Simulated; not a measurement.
# SnLiPd2, r2SCAN with spin-orbit coupling: a self-consistent calculation at fixed positions

Program: an electronic-structure code (development build), plane waves with its own PAW datasets. The cell is strained, with displaced atoms. It was generated, and needn't be a real material.

## Input

Lengths are in Å, energies in eV and positions fractional. Keys for the starting density, mixing and convergence are left out.

```yaml
crystal:
  lattice:
    - [0.08479, 3.021018, 3.065304]
    - [3.065557, 0.035719, 3.114375]
    - [3.065677, 3.07021, 0.035599]
  atoms:
    - { symbol: Sn, position: [0.003893, 0.996232, 0.007323] }
    - { symbol: Li, position: [0.504806, 0.502, 0.48647] }
    - { symbol: Pd, position: [0.246045, 0.243836, 0.255065], spin: 1, spin_axis: [0.70656, 0.70761, 0.0082] }
    - { symbol: Pd, position: [0.747005, 0.741132, 0.764085], spin: 1, spin_axis: [0.70656, 0.70761, 0.0082] }
kpoints:
  mp_grid: { grid: [5, 5, 5], shift: [0.5, 0.0, 0.0] }
magnetization:
  noncollinear: true
  spin_orbit: true
scf:
  occupations: { method: fermi_dirac, width: 0.0471 }
hamiltonian:
  pseudopotentials: { kind: paw_fr }
  xc: r2scan
basis:
  ecutwfc: 500
```

## Result

- Free energy: -20192.7624 eV per cell, -5048.1906 eV per atom (its zero depends on the PAW datasets)
- Energy extrapolated to zero smearing: -20192.7577 eV per cell
- Valence electrons: 53
- k-points at the start of the run: 125
- Spin: spinor wavefunctions, with every site's spin moment under 0.01 μB

Electrons near each atom are the smooth valence density's integral over a sphere (radii in Å: Sn 1.40, Li 1.40, Pd 1.40). The spheres may overlap, only waves up to 11 Å⁻¹ are summed, and the values aren't ionic charges.

| Atom | Electrons |
|---|---|
| Sn 1 | 12.63 |
| Li 2 | 3.22 |
| Pd 3 | 17.56 |
| Pd 4 | 17.57 |

Long-wave Fourier components of the smooth valence density, as the integral over the cell of the density times exp(-iG·r), in electrons:

| h k l | d, Å | Re | Im |
|---|---|---|---|
| 1 1 1 | 3.571 | 6.63 | -0.53 |
| 0 0 1 | 3.516 | 7.90 | -0.65 |
| 0 1 0 | 3.515 | 6.93 | 0.24 |
| 1 0 0 | 3.440 | 7.10 | -0.16 |
| 1 1 0 | 3.071 | -13.5 | -1.75 |
| 1 0 1 | 3.027 | -13.4 | 0.43 |
| 0 1 1 | 3.022 | -13.4 | 0.26 |
| 1 2 1 | 2.184 | 24.1 | 0.85 |
| 1 1 2 | 2.169 | 23.9 | -1.19 |
| 0 1 -1 | 2.161 | 23.7 | 2.02 |
| 2 1 1 | 2.150 | 23.6 | 0.12 |
| 1 0 -1 | 2.124 | 23.2 | 1.27 |
| 1 -1 0 | 2.109 | 23.1 | -0.70 |
| 2 2 1 | 1.863 | 3.49 | -0.21 |

This state isn't known to be the ground state.
